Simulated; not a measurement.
# NaLi5Sn4, a composed functional: a self-consistent calculation at fixed positions

Program: an electronic-structure code (development build), plane waves with its own PAW datasets. The cell is a slab in vacuum. It was generated, and needn't be a real material.

## Input

Lengths are in Å, energies in eV and positions fractional. Keys for the starting density, mixing and convergence are left out.

```yaml
crystal:
  lattice:
    - [4.71923, 0.0, 0.0]
    - [-2.417792, -4.082595, 0.0]
    - [0.0, 0.0, 26.68310066]
  atoms:
    - { symbol: Na, position: [0.882148, 0.165507, 0.68144632] }
    - { symbol: Li, position: [0.491465, 0.498126, 0.39864315] }
    - { symbol: Li, position: [0.167635, 0.836334, 0.41921323] }
    - { symbol: Sn, position: [0.52593, 0.507579, 0.60798239] }
    - { symbol: Sn, position: [0.509374, 0.501146, 0.500336] }
    - { symbol: Li, position: [0.167443, 0.834982, 0.31855368] }
    - { symbol: Sn, position: [0.826535, 0.168942, 0.35891753] }
    - { symbol: Li, position: [0.186761, 0.841547, 0.56351526] }
    - { symbol: Sn, position: [0.849217, 0.162593, 0.46742463] }
    - { symbol: Li, position: [0.218828, 0.840771, 0.65154279] }
kpoints:
  mp_grid: { grid: [5, 5, 1], shift: [0.0, 0.0, 0.0] }
magnetization:
  spin_polarized: false
scf:
  occupations: { method: fermi_dirac }
  lower_state_search: "off"
hamiltonian:
  pseudopotentials: { kind: paw }
  xc:
    exchange: { pbe: { weight: 1.0, kappa: 0.558, mu: 0.1941 } }
    correlation: pbe
efield:
  axis: 3
  dipole_correction: true
  amplitude: -0.176
basis:
  ecutwfc: 420
```

## Result

- Free energy: -26489.0234 eV per cell, -2648.9023 eV per atom (its zero depends on the PAW datasets)
- Energy extrapolated to zero smearing: -26488.9528 eV per cell
- Valence electrons: 80
- k-points at the start of the run: 13
- Spin: not polarised

Electrons near each atom are the smooth valence density's integral over a sphere (radii in Å: Na 1.40, Li 1.40, Sn 1.40). The spheres may overlap, only waves up to 11 Å⁻¹ are summed, and the values aren't ionic charges.

| Atom | Electrons |
|---|---|
| Na 1 | 8.25 |
| Li 2 | 2.73 |
| Li 3 | 2.65 |
| Sn 4 | 12.25 |
| Sn 5 | 12.34 |
| Li 6 | 2.47 |
| Sn 7 | 12.27 |
| Li 8 | 2.58 |
| Sn 9 | 12.33 |
| Li 10 | 2.64 |

Long-wave Fourier components of the smooth valence density, as the integral over the cell of the density times exp(-iG·r), in electrons:

| h k l | d, Å | Re | Im |
|---|---|---|---|
| 0 0 1 | 26.683 | -61.5 | 0.99 |
| 0 0 2 | 13.342 | 22.0 | 1.32 |
| 0 0 3 | 8.894 | 7.16 | -5.38 |
| 0 0 4 | 6.671 | -9.30 | 7.15 |
| 0 0 5 | 5.337 | -6.12 | -5.88 |
| 0 0 6 | 4.447 | 18.6 | 5.42 |
| 1 -1 0 | 4.111 | 6.59 | 16.6 |
| 0 1 0 | 4.083 | -4.04 | -16.2 |
| 1 -1 1 | 4.063 | -6.21 | -2.74 |
| 1 -1 -1 | 4.063 | -10.4 | -19.8 |
| 1 0 0 | 4.061 | -2.94 | 16.6 |
| 0 1 1 | 4.036 | 3.86 | 4.47 |
| 0 1 -1 | 4.036 | 9.52 | 17.9 |
| 1 0 1 | 4.014 | 9.12 | -17.8 |

This state isn't known to be the ground state.
